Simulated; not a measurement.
# MgZnAg2, HSE06 with spin-orbit coupling: a self-consistent calculation at fixed positions

Program: an electronic-structure code (development build), plane waves with its own PAW datasets. The cell is strained, with displaced atoms. It was generated, and needn't be a real material.

## Input

Lengths are in Å, energies in eV and positions fractional. Keys for the starting density, mixing and convergence are left out.

```yaml
crystal:
  lattice:
    - [0.02016, 3.209247, 3.212717]
    - [3.185772, 0.0224, 3.210477]
    - [3.196844, 3.218078, 0.011329]
  atoms:
    - { symbol: Mg, position: [0.070325, 0.012085, 0.91806] }
    - { symbol: Zn, position: [0.568553, 0.499955, 0.43145] }
    - { symbol: Ag, position: [0.298796, 0.162088, 0.268668] }
    - { symbol: Ag, position: [0.727417, 0.738562, 0.782715] }
kpoints:
  mp_grid: { grid: [3, 3, 3], shift: [0, 0, 0] }
magnetization:
  noncollinear: true
  spin_orbit: true
scf:
  occupations: { method: fermi_dirac }
hamiltonian:
  pseudopotentials: { kind: paw_fr }
  xc: hse06
basis:
  ecutwfc: 420
```

## Result

The hybrid ran on the mesh above. Its free energy and density were then corrected to a 5×5×5 mesh, by adding the change that a PBE run showed between the two meshes.

- Free energy: -20428.0320 eV per cell, -5107.0080 eV per atom (its zero depends on the PAW datasets)
- Valence electrons: 60
- k-points at the start of the run: 14
- Spin: spinor wavefunctions, with every site's spin moment under 0.01 μB

Electrons near each atom are the smooth valence density's integral over a sphere (radii in Å: Mg 1.40, Zn 1.40, Ag 1.40). The spheres may overlap, only waves up to 11 Å⁻¹ are summed, and the values aren't ionic charges.

| Atom | Electrons |
|---|---|
| Mg 1 | 9.27 |
| Zn 2 | 11.39 |
| Ag 3 | 18.26 |
| Ag 4 | 18.26 |

Long-wave Fourier components of the smooth valence density, as its integral over the cell times exp(-iG·r), in electrons:

| h k l | d, Å | Re | Im |
|---|---|---|---|
| 1 1 1 | 3.712 | -3.35 | -0.14 |
| 0 0 1 | 3.694 | -0.53 | -0.29 |
| 1 0 0 | 3.680 | -7.89 | 1.11 |
| 0 1 0 | 3.677 | 4.88 | 1.51 |
| 1 1 0 | 3.206 | -11.5 | -13.4 |
| 1 0 1 | 3.202 | -9.22 | 6.84 |
| 0 1 1 | 3.181 | -10.5 | 2.99 |
| 2 1 1 | 2.270 | 31.2 | -5.86 |
| 1 1 2 | 2.268 | 31.0 | 4.15 |
| 1 2 1 | 2.261 | 30.4 | 6.40 |
| 0 1 -1 | 2.261 | 28.4 | 2.32 |
| 1 0 -1 | 2.255 | 26.7 | -8.84 |
| 1 -1 0 | 2.246 | 28.0 | -11.7 |
| 2 1 2 | 1.938 | -2.54 | 0.73 |

This state isn't known to be the ground state.
